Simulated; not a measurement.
# Ir4B4Si4, a composed functional: a self-consistent calculation at fixed positions

Program: an electronic-structure code (development build), plane waves with its own PAW datasets. The cell is a known structure type with other elements put in, then strained and with its atoms displaced. It was generated, and needn't be a real material.

## Input

Lengths are in Å, energies in eV and positions fractional. Keys for the starting density, mixing and convergence are left out.

```yaml
crystal:
  lattice:
    - [0.159175, 4.673533, 3.456474]
    - [-0.098381, -4.574722, 3.323445]
    - [4.979989, 0.097595, -3.343246]
  atoms:
    - { symbol: Ir, position: [0.663619, 0.593378, 0.232829] }
    - { symbol: Ir, position: [0.347282, 0.368341, 0.711316] }
    - { symbol: Ir, position: [0.108305, 0.580814, 0.258296] }
    - { symbol: Ir, position: [0.382615, 0.878373, 0.781404] }
    - { symbol: B, position: [0.690401, 0.34524, 0.982283] }
    - { symbol: B, position: [0.364383, 0.70275, 0.019586] }
    - { symbol: B, position: [0.446011, 0.523266, 0.453131] }
    - { symbol: B, position: [0.038093, 0.881925, 0.442151] }
    - { symbol: Si, position: [0.921816, 0.573913, 0.738172] }
    - { symbol: Si, position: [0.77433, 0.077028, 0.266514] }
    - { symbol: Si, position: [0.915086, 0.079747, 0.801596] }
    - { symbol: Si, position: [0.292825, 0.145512, 0.209328] }
kpoints:
  mp_grid: { grid: [4, 4, 4], shift: [0.0, 0.5, 0.5] }
magnetization:
  spin_polarized: false
scf:
  occupations: { method: fermi_dirac }
  lower_state_search: "off"
hamiltonian:
  pseudopotentials: { kind: paw }
  xc: { exchange: { slater: 0.41, rpbe: 0.59 }, correlation: pbe }
basis:
  ecutwfc: 420
```

## Result

- Free energy: -50267.0298 eV per cell, -4188.9192 eV per atom (its zero depends on the PAW datasets)
- Energy extrapolated to zero smearing: -50266.9293 eV per cell
- Valence electrons: 96
- k-points at the start of the run: 32
- Spin: not polarised

Electrons near each atom are the smooth valence density's integral over a sphere (radii in Å: Ir 1.40, B 1.15, Si 1.40). The spheres may overlap, only waves up to 11 Å⁻¹ are summed, and the values aren't ionic charges.

| Atom | Electrons |
|---|---|
| Ir 1 | 16.94 |
| Ir 2 | 16.25 |
| Ir 3 | 16.48 |
| Ir 4 | 16.27 |
| B 5 | 3.73 |
| B 6 | 3.20 |
| B 7 | 3.24 |
| B 8 | 3.43 |
| Si 9 | 3.13 |
| Si 10 | 3.30 |
| Si 11 | 3.15 |
| Si 12 | 3.59 |

Long-wave Fourier components of the smooth valence density, as its integral over the cell times exp(-iG·r), in electrons:

| h k l | d, Å | Re | Im |
|---|---|---|---|
| 0 0 1 | 5.004 | 1.31 | -2.08 |
| 1 0 0 | 4.947 | -12.7 | -15.8 |
| 0 1 -1 | 4.786 | -9.48 | -17.6 |
| 1 0 -1 | 4.750 | -23.0 | 20.4 |
| 0 1 0 | 4.708 | -21.4 | 12.4 |
| 1 -1 0 | 4.617 | 0.04 | -1.61 |
| 1 -1 1 | 3.494 | -11.0 | -0.80 |
| 1 1 -1 | 3.389 | 0.36 | -9.80 |
| 1 -1 -1 | 3.301 | -2.09 | 0.14 |
| 1 0 1 | 2.920 | 12.7 | -10.8 |
| 0 1 -2 | 2.862 | 18.2 | -14.6 |
| 1 1 0 | 2.828 | -2.23 | -0.36 |
| 0 1 1 | 2.812 | 11.6 | 17.3 |
| 1 0 -2 | 2.799 | 5.51 | 7.13 |

This state isn't known to be the ground state.
